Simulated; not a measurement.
# Ti4O12Sr4, PBE +U: a self-consistent calculation at fixed positions

Program: an electronic-structure code (development build), plane waves with its own PAW datasets. The cell is a crystal's, with a point defect. It was generated, and needn't be a real material.

## Input

Lengths are in Å, energies in eV and positions fractional. Keys for the starting density, mixing and convergence are left out.

```yaml
crystal:
  lattice:
    - [3.8941692, 3.8941692, 0.0]
    - [-3.8941692, 3.8941692, 0.0]
    - [0.0, 0.0, 7.78833841]
  atoms:
    - { symbol: Ti, position: [0.0, 0.0, 0.0], spin: 1.0 }
    - { symbol: Ti, position: [0.0, 0.0, 0.5] }
    - { symbol: Ti, position: [0.5, 0.5, 0.0] }
    - { symbol: Ti, position: [0.5, 0.5, 0.5] }
    - { symbol: O, position: [0.260265202, 0.739734798, 0.0] }
    - { symbol: O, position: [0.25, 0.75, 0.5] }
    - { symbol: O, position: [0.739734798, 0.260265202, 0.0] }
    - { symbol: O, position: [0.75, 0.25, 0.5] }
    - { symbol: O, position: [0.260265202, 0.260265202, 0.0] }
    - { symbol: O, position: [0.25, 0.25, 0.5] }
    - { symbol: O, position: [0.739734798, 0.739734798, 0.0] }
    - { symbol: O, position: [0.75, 0.75, 0.5] }
    - { symbol: O, position: [0.0, 0.0, 0.260265202] }
    - { symbol: O, position: [0.0, 0.0, 0.739734798] }
    - { symbol: O, position: [0.5, 0.5, 0.25] }
    - { symbol: O, position: [0.5, 0.5, 0.75] }
    - { symbol: Sr, position: [0.5, 0.0, 0.25] }
    - { symbol: Sr, position: [0.5, 0.0, 0.75] }
    - { symbol: Sr, position: [0.0, 0.5, 0.25] }
    - { symbol: Sr, position: [0.0, 0.5, 0.75] }
kpoints:
  mp_grid: { grid: [3, 3, 3], shift: [0.0, 0.0, 0.5] }
magnetization:
  spin_polarized: true
scf:
  occupations: { method: fermi_dirac, width: 0.0177 }
hamiltonian:
  pseudopotentials: { kind: paw }
  xc: pbe
  hubbard:
    projectors: all-electron-ortho-atomic
    sites: [{ species: Ti, l: d, u_eff: 5.49 }]
basis:
  ecutwfc: 420
total_charge: -1
```

## Result

- Free energy: -30985.9758 eV per cell, -1549.2988 eV per atom (its zero depends on the PAW datasets)
- Energy extrapolated to zero smearing: -30985.9758 eV per cell
- Valence electrons: 161
- k-points at the start of the run: 14 (the crystal's symmetry wasn't imposed)
- Spin: collinear
- Total spin moment of the cell: about 1.0 μB

Electrons near each atom are the smooth valence density's integral over a sphere (radii in Å: Ti 1.40, O 0.95, Sr 1.40). The spheres may overlap, only waves up to 11 Å⁻¹ are summed, and the values aren't ionic charges. The spin moments are the program's own, from other spheres that don't overlap.

| Atom | Electrons | Spin moment, μB |
|---|---|---|
| Ti 1 | 11.59 | 0.69 |
| Ti 2 | 12.35 | 0.02 |
| Ti 3 | 12.64 | 0.01 |
| Ti 4 | 12.05 | 0.01 |
| O 5 | 5.81 | -0.01 |
| O 6 | 5.80 | 0.00 |
| O 7 | 5.81 | -0.01 |
| O 8 | 5.80 | 0.00 |
| O 9 | 5.81 | -0.01 |
| O 10 | 5.80 | 0.00 |
| O 11 | 5.81 | -0.01 |
| O 12 | 5.80 | 0.00 |
| O 13 | 5.80 | 0.00 |
| O 14 | 5.80 | 0.00 |
| O 15 | 5.80 | 0.00 |
| O 16 | 5.80 | 0.00 |
| Sr 17 | 8.10 | 0.00 |
| Sr 18 | 8.10 | 0.00 |
| Sr 19 | 8.10 | 0.00 |
| Sr 20 | 8.10 | 0.00 |

Long-wave Fourier components of the smooth valence density, as its integral over the cell times exp(-iG·r), in electrons:

| h k l | d, Å | Re | Im |
|---|---|---|---|
| 0 0 1 | 7.788 | -0.64 | 0.00 |
| 0 1 0 | 5.507 | -1.35 | 0.00 |
| 1 0 0 | 5.507 | -1.39 | 0.00 |
| 0 1 1 | 4.497 | -2.02 | 0.00 |
| 0 1 -1 | 4.497 | -2.02 | 0.00 |
| 1 0 1 | 4.497 | -2.05 | 0.00 |
| 1 0 -1 | 4.497 | -2.05 | 0.00 |
| 0 0 2 | 3.894 | 30.5 | 0.00 |
| 1 1 0 | 3.894 | 30.5 | 0.00 |
| 1 -1 0 | 3.894 | 30.5 | 0.00 |
| 1 1 1 | 3.483 | -0.44 | 0.00 |
| 1 1 -1 | 3.483 | -0.44 | 0.00 |
| 1 -1 1 | 3.483 | -0.44 | 0.00 |
| 1 -1 -1 | 3.483 | -0.44 | 0.00 |

This state isn't known to be the ground state.
